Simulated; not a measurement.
# Dy2Ni4, PBE: a self-consistent calculation at fixed positions

Program: an electronic-structure code (development build), plane waves with its own PAW datasets. The cell is a known structure type with other elements put in, at an estimated volume. It was generated, and needn't be a real material.

## Input

Lengths are in Å, energies in eV and positions fractional. Keys for the starting density, mixing and convergence are left out.

```yaml
crystal:
  lattice:
    - [0.0, 3.586467, 3.586467]
    - [3.586467, 0.0, 3.586467]
    - [3.586467, 3.586467, 0.0]
  atoms:
    - { symbol: Dy, position: [0.0, 0.0, 0.0] }
    - { symbol: Dy, position: [0.25, 0.25, 0.25] }
    - { symbol: Ni, position: [0.625, 0.625, 0.625] }
    - { symbol: Ni, position: [0.125, 0.625, 0.625] }
    - { symbol: Ni, position: [0.625, 0.625, 0.125] }
    - { symbol: Ni, position: [0.625, 0.125, 0.625] }
kpoints:
  mp_grid: { grid: [4, 4, 4], shift: [0.0, 0.0, 0.0] }
magnetization:
  spin_polarized: false
scf:
  occupations: { method: fermi_dirac }
  lower_state_search: "off"
hamiltonian:
  pseudopotentials: { kind: paw }
  xc: pbe
basis:
  ecutwfc: 420
```

## Result

- Free energy: -44564.9792 eV per cell, -7427.4965 eV per atom (its zero depends on the PAW datasets)
- Energy extrapolated to zero smearing: -44564.1670 eV per cell
- Valence electrons: 112
- k-points at the start of the run: 8
- Spin: not polarised

Electrons near each atom are the smooth valence density's integral over a sphere (radii in Å: Dy 1.40, Ni 1.38). The spheres may overlap, only waves up to 11 Å⁻¹ are summed, and the values aren't ionic charges.

| Atom | Electrons |
|---|---|
| Dy 1 | 18.06 |
| Dy 2 | 18.06 |
| Ni 3 | 17.74 |
| Ni 4 | 17.74 |
| Ni 5 | 17.74 |
| Ni 6 | 17.74 |

Long-wave Fourier components of the smooth valence density, as its integral over the cell times exp(-iG·r), in electrons:

| h k l | d, Å | Re | Im |
|---|---|---|---|
| 0 1 0 | 4.141 | -6.52 | 6.52 |
| 1 0 0 | 4.141 | -6.52 | 6.52 |
| 1 1 1 | 4.141 | -6.52 | -6.52 |
| 0 0 1 | 4.141 | -6.52 | 6.52 |
| 1 1 2 | 2.536 | 22.1 | 0.00 |
| 1 -1 0 | 2.536 | 22.1 | 0.00 |
| 0 1 -1 | 2.536 | 22.1 | 0.00 |
| 1 0 -1 | 2.536 | 22.1 | 0.00 |
| 1 2 1 | 2.536 | 22.1 | 0.00 |
| 2 1 1 | 2.536 | 22.1 | 0.00 |
| 0 1 2 | 2.163 | 25.2 | 25.2 |
| 0 2 1 | 2.163 | 25.2 | 25.2 |
| 1 0 2 | 2.163 | 25.2 | 25.2 |
| 1 2 0 | 2.163 | 25.2 | 25.2 |

This state isn't known to be the ground state.
